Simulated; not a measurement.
# Ge3Sm, PBE: a self-consistent calculation at fixed positions

Program: an electronic-structure code (development build), plane waves with its own PAW datasets. The system is an isolated atom, molecule or cluster in a periodic box.

## Input

Lengths are in Å, energies in eV and positions fractional. Keys for the starting density, mixing and convergence are left out.

```yaml
crystal:
  lattice:
    - [12.693894, 0.0, 0.0]
    - [0.0, 13.177285, 0.0]
    - [0.0, 0.0, 13.357444]
  atoms:
    - { symbol: Ge, position: [0.39049679, 0.623828048, 0.627076306] }
    - { symbol: Ge, position: [0.477502084, 0.495684794, 0.371098319] }
    - { symbol: Sm, position: [0.583801275, 0.577366539, 0.514277568] }
    - { symbol: Ge, position: [0.60950321, 0.376171952, 0.628901681] }
kpoints:
  mp_grid: { grid: [1, 1, 1], shift: [0.0, 0.0, 0.0] }
magnetization:
  spin_polarized: false
scf:
  occupations: { method: fermi_dirac }
  lower_state_search: "off"
hamiltonian:
  pseudopotentials: { kind: paw }
  xc: pbe
basis:
  ecutwfc: 420
```

## Result

- Free energy: -21116.2529 eV per cell, -5279.0632 eV per atom (its zero depends on the PAW datasets)
- Energy extrapolated to zero smearing: -21115.7106 eV per cell
- Valence electrons: 58
- k-points at the start of the run: 1
- Spin: not polarised

Electrons near each atom are the smooth valence density's integral over a sphere (radii in Å: Ge 1.40, Sm 1.40). The spheres may overlap, only waves up to 11 Å⁻¹ are summed, and the values aren't ionic charges.

| Atom | Electrons |
|---|---|
| Ge 1 | 12.41 |
| Ge 2 | 12.57 |
| Sm 3 | 13.79 |
| Ge 4 | 12.39 |

Long-wave Fourier components of the smooth valence density, as its integral over the cell times exp(-iG·r), in electrons:

| h k l | d, Å | Re | Im |
|---|---|---|---|
| 0 0 1 | 13.357 | -43.6 | 11.2 |
| 0 1 0 | 13.177 | -46.7 | 6.57 |
| 1 0 0 | 12.694 | -47.8 | 5.47 |
| 0 1 1 | 9.381 | 34.6 | -11.7 |
| 0 1 -1 | 9.381 | 36.2 | -1.28 |
| 1 0 1 | 9.202 | 34.0 | -12.1 |
| 1 0 -1 | 9.202 | 38.1 | 0.67 |
| 1 1 0 | 9.142 | 47.7 | -9.95 |
| 1 -1 0 | 9.142 | 30.6 | 0.98 |
| 1 1 1 | 7.544 | -31.9 | 20.2 |
| 1 1 -1 | 7.544 | -37.2 | 0.19 |
| 1 -1 1 | 7.544 | -23.6 | -6.70 |
| 1 -1 -1 | 7.544 | -26.0 | 5.48 |
| 0 0 2 | 6.679 | 11.8 | -15.1 |

This state isn't known to be the ground state.
